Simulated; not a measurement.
# Cs2SbCuRe6, r2SCAN: a self-consistent calculation at fixed positions

Program: an electronic-structure code (development build), plane waves with its own PAW datasets. The cell is a known structure type with other elements put in, at an estimated volume. It was generated, and needn't be a real material.

## Input

Lengths are in Å, energies in eV and positions fractional. Keys for the starting density, mixing and convergence are left out.

```yaml
crystal:
  lattice:
    - [0.0, 4.765551, 4.765551]
    - [4.765551, 0.0, 4.765551]
    - [4.765551, 4.765551, 0.0]
  atoms:
    - { symbol: Cs, position: [0.25, 0.25, 0.25] }
    - { symbol: Cs, position: [0.75, 0.75, 0.75] }
    - { symbol: Sb, position: [0.0, 0.0, 0.0] }
    - { symbol: Cu, position: [0.5, 0.5, 0.5] }
    - { symbol: Re, position: [0.75373, 0.24627, 0.24627] }
    - { symbol: Re, position: [0.24627, 0.75373, 0.24627] }
    - { symbol: Re, position: [0.24627, 0.75373, 0.75373] }
    - { symbol: Re, position: [0.75373, 0.24627, 0.75373] }
    - { symbol: Re, position: [0.24627, 0.24627, 0.75373] }
    - { symbol: Re, position: [0.75373, 0.75373, 0.24627] }
kpoints:
  mp_grid: { grid: [3, 3, 3], shift: [0.0, 0.0, 0.0] }
magnetization:
  spin_polarized: false
scf:
  occupations: { method: fermi_dirac }
  lower_state_search: "off"
hamiltonian:
  pseudopotentials: { kind: paw }
  xc: r2scan
basis:
  ecutwfc: 500
```

## Result

- Free energy: -89756.0881 eV per cell, -8975.6088 eV per atom (its zero depends on the PAW datasets)
- Energy extrapolated to zero smearing: -89755.7393 eV per cell
- Valence electrons: 142
- k-points at the start of the run: 4
- Spin: not polarised

Electrons near each atom are the smooth valence density's integral over a sphere (radii in Å: Cs 1.40, Sb 1.40, Cu 1.40, Re 1.40). The spheres may overlap, only waves up to 11 Å⁻¹ are summed, and the values aren't ionic charges.

| Atom | Electrons |
|---|---|
| Cs 1 | 6.77 |
| Cs 2 | 6.77 |
| Sb 3 | 14.77 |
| Cu 4 | 19.51 |
| Re 5 | 13.52 |
| Re 6 | 13.52 |
| Re 7 | 13.52 |
| Re 8 | 13.52 |
| Re 9 | 13.52 |
| Re 10 | 13.52 |

Long-wave Fourier components of the smooth valence density, as its integral over the cell times exp(-iG·r), in electrons:

| h k l | d, Å | Re | Im |
|---|---|---|---|
| 0 0 1 | 5.503 | -3.10 | 0.00 |
| 0 1 0 | 5.503 | -3.10 | 0.00 |
| 1 0 0 | 5.503 | -3.10 | 0.00 |
| 1 1 1 | 5.503 | -3.10 | 0.00 |
| 0 1 1 | 4.766 | 40.7 | 0.00 |
| 1 0 1 | 4.766 | 40.7 | 0.00 |
| 1 1 0 | 4.766 | 40.7 | 0.00 |
| 0 1 -1 | 3.370 | 14.0 | 0.00 |
| 1 0 -1 | 3.370 | 14.0 | 0.00 |
| 1 1 2 | 3.370 | 14.0 | 0.00 |
| 1 2 1 | 3.370 | 14.0 | 0.00 |
| 1 -1 0 | 3.370 | 14.0 | 0.00 |
| 2 1 1 | 3.370 | 14.0 | 0.00 |
| 0 1 2 | 2.874 | -6.10 | 0.00 |

This state isn't known to be the ground state.
